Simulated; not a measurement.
# Y2Ge2K2S8, a composed functional: a self-consistent calculation at fixed positions

Program: an electronic-structure code (development build), plane waves with its own PAW datasets. The cell is a known structure type with other elements put in, at an estimated volume, with no exact symmetry. It was generated, and needn't be a real material.

## Input

Lengths are in Å, energies in eV and positions fractional. Keys for the starting density, mixing and convergence are left out.

```yaml
crystal:
  lattice:
    - [6.45815687, 0.1603878, 0.05644523]
    - [0.1657023, 6.74017075, 0.06330573]
    - [-2.61189909, 0.01139387, 8.44992327]
  atoms:
    - { symbol: "Y", position: [0.229878, 0.467421, 0.551336] }
    - { symbol: "Y", position: [0.77854, 0.983938, 0.450259] }
    - { symbol: Ge, position: [0.784646, 0.521617, 0.681372] }
    - { symbol: Ge, position: [0.213297, 0.014991, 0.326123] }
    - { symbol: K, position: [0.276467, 0.504761, 0.069947] }
    - { symbol: K, position: [0.730307, 0.002093, 0.927598] }
    - { symbol: S, position: [0.5876, 0.516117, 0.844145] }
    - { symbol: S, position: [0.414027, 0.027667, 0.1495] }
    - { symbol: S, position: [0.033792, 0.759396, 0.715521] }
    - { symbol: S, position: [0.978893, 0.25624, 0.279895] }
    - { symbol: S, position: [0.998998, 0.235954, 0.708323] }
    - { symbol: S, position: [0.017856, 0.741599, 0.298462] }
    - { symbol: S, position: [0.557508, 0.581354, 0.42348] }
    - { symbol: S, position: [0.435352, 0.067061, 0.574319] }
kpoints:
  mp_grid: { grid: [3, 3, 2], shift: [0.5, 0.5, 0.0] }
magnetization:
  spin_polarized: false
scf:
  occupations: { method: fermi_dirac }
  lower_state_search: "off"
hamiltonian:
  pseudopotentials: { kind: paw }
  xc:
    exchange: { pbe: { weight: 1.0, kappa: 1.218, mu: 0.2576 } }
    correlation: pbesol
basis:
  ecutwfc: 420
```

## Result

- Free energy: -26864.7171 eV per cell, -1918.9084 eV per atom (its zero depends on the PAW datasets)
- Energy extrapolated to zero smearing: -26864.7171 eV per cell
- Valence electrons: 116
- k-points at the start of the run: 10
- Spin: not polarised

Electrons near each atom are the smooth valence density's integral over a sphere (radii in Å: Y 1.40, Ge 1.40, K 1.40, S 1.32). The spheres may overlap, only waves up to 11 Å⁻¹ are summed, and the values aren't ionic charges.

| Atom | Electrons |
|---|---|
| Y 1 | 8.72 |
| Y 2 | 8.71 |
| Ge 3 | 13.26 |
| Ge 4 | 13.38 |
| K 5 | 7.81 |
| K 6 | 7.80 |
| S 7 | 5.38 |
| S 8 | 5.30 |
| S 9 | 5.37 |
| S 10 | 5.48 |
| S 11 | 5.37 |
| S 12 | 5.40 |
| S 13 | 5.33 |
| S 14 | 5.39 |

Long-wave Fourier components of the smooth valence density, as the integral over the cell of the density times exp(-iG·r), in electrons:

| h k l | d, Å | Re | Im |
|---|---|---|---|
| 0 0 1 | 8.471 | -23.9 | 0.55 |
| 0 1 0 | 6.733 | 0.67 | -0.23 |
| 1 0 0 | 6.180 | 7.90 | -1.09 |
| 1 0 -1 | 5.858 | 15.8 | 0.94 |
| 0 1 1 | 5.318 | -1.70 | -23.2 |
| 0 1 -1 | 5.226 | 0.09 | 22.8 |
| 1 1 0 | 4.677 | -3.68 | -2.00 |
| 1 1 -1 | 4.504 | 4.59 | 11.0 |
| 1 -1 0 | 4.438 | 5.54 | -1.79 |
| 1 0 1 | 4.424 | -29.5 | 0.77 |
| 1 -1 -1 | 4.340 | -5.76 | 9.30 |
| 0 0 2 | 4.236 | -6.66 | 0.65 |
| 1 0 -2 | 4.084 | -10.8 | -1.37 |
| 1 1 1 | 3.780 | 2.36 | 4.79 |

This state isn't known to be the ground state.
